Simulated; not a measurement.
# S3Be3O12, PBE: a self-consistent calculation at fixed positions

Program: an electronic-structure code (development build), plane waves with its own PAW datasets. The cell is a slab in vacuum. It was generated, and needn't be a real material.

## Input

Lengths are in Å, energies in eV and positions fractional. Keys for the starting density, mixing and convergence are left out.

```yaml
crystal:
  lattice:
    - [4.92267, 0.0, 0.0]
    - [2.268261, -3.968292, 0.0]
    - [0.0, 0.0, 24.068977]
  atoms:
    - { symbol: S, position: [0.668827, 0.719568, 0.133052] }
    - { symbol: S, position: [0.314481, 0.482398, 0.301371] }
    - { symbol: S, position: [0.900663, 0.201575, 0.461248] }
    - { symbol: Be, position: [0.007971, 0.092844, 0.092135] }
    - { symbol: Be, position: [0.672547, 0.800937, 0.257471] }
    - { symbol: Be, position: [0.264131, 0.49826, 0.419722] }
    - { symbol: O, position: [0.036766, 0.00398, 0.028867] }
    - { symbol: O, position: [0.58856, 0.678986, 0.199861] }
    - { symbol: O, position: [0.208957, 0.407625, 0.353332] }
    - { symbol: O, position: [0.953137, 0.839603, 0.132203] }
    - { symbol: O, position: [0.530842, 0.596909, 0.296364] }
    - { symbol: O, position: [0.167327, 0.313317, 0.459008] }
    - { symbol: O, position: [0.374854, 0.99156, 0.117738] }
    - { symbol: O, position: [0.935783, 0.757123, 0.273593] }
    - { symbol: O, position: [0.575453, 0.467569, 0.444237] }
    - { symbol: O, position: [0.8192, 0.440376, 0.091129] }
    - { symbol: O, position: [0.357599, 0.217775, 0.257629] }
    - { symbol: O, position: [0.014059, 0.869971, 0.410053] }
kpoints:
  mp_grid: { grid: [4, 5, 1], shift: [0.0, 0.5, 0.0] }
magnetization:
  spin_polarized: false
scf:
  occupations: { method: fermi_dirac }
  lower_state_search: "off"
hamiltonian:
  pseudopotentials: { kind: paw }
  xc: pbe
basis:
  ecutwfc: 420
```

## Result

- Free energy: -9783.7277 eV per cell, -543.5404 eV per atom (its zero depends on the PAW datasets)
- Energy extrapolated to zero smearing: -9783.5342 eV per cell
- Valence electrons: 96
- k-points at the start of the run: 11
- Spin: not polarised

Electrons near each atom are the smooth valence density's integral over a sphere (radii in Å: S 1.32, Be 1.31, O 0.95). The spheres may overlap, only waves up to 11 Å⁻¹ are summed, and the values aren't ionic charges.

| Atom | Electrons |
|---|---|
| S 1 | 8.59 |
| S 2 | 9.29 |
| S 3 | 6.94 |
| Be 4 | 5.47 |
| Be 5 | 5.69 |
| Be 6 | 5.21 |
| O 7 | 5.33 |
| O 8 | 5.71 |
| O 9 | 5.97 |
| O 10 | 5.67 |
| O 11 | 6.03 |
| O 12 | 5.83 |
| O 13 | 6.04 |
| O 14 | 5.88 |
| O 15 | 5.93 |
| O 16 | 6.01 |
| O 17 | 5.86 |
| O 18 | 5.67 |

Long-wave Fourier components of the smooth valence density, as its integral over the cell times exp(-iG·r), in electrons:

| h k l | d, Å | Re | Im |
|---|---|---|---|
| 0 0 1 | 24.069 | -5.50 | -62.8 |
| 0 0 2 | 12.034 | -2.87 | 1.13 |
| 0 0 3 | 8.023 | -5.71 | -20.6 |
| 0 0 4 | 6.017 | -1.54 | 0.37 |
| 0 0 5 | 4.814 | -16.5 | -17.0 |
| 1 0 0 | 4.274 | 5.51 | -2.76 |
| 1 0 1 | 4.208 | -1.03 | 11.9 |
| 1 0 -1 | 4.208 | 2.89 | 5.78 |
| 1 1 0 | 4.092 | 0.12 | -2.61 |
| 1 1 1 | 4.034 | -0.61 | -5.62 |
| 1 1 -1 | 4.034 | -4.24 | -16.5 |
| 1 0 2 | 4.027 | 28.6 | 2.35 |
| 1 0 -2 | 4.027 | 3.23 | -0.30 |
| 0 0 6 | 4.011 | -11.7 | 27.3 |

This state isn't known to be the ground state.
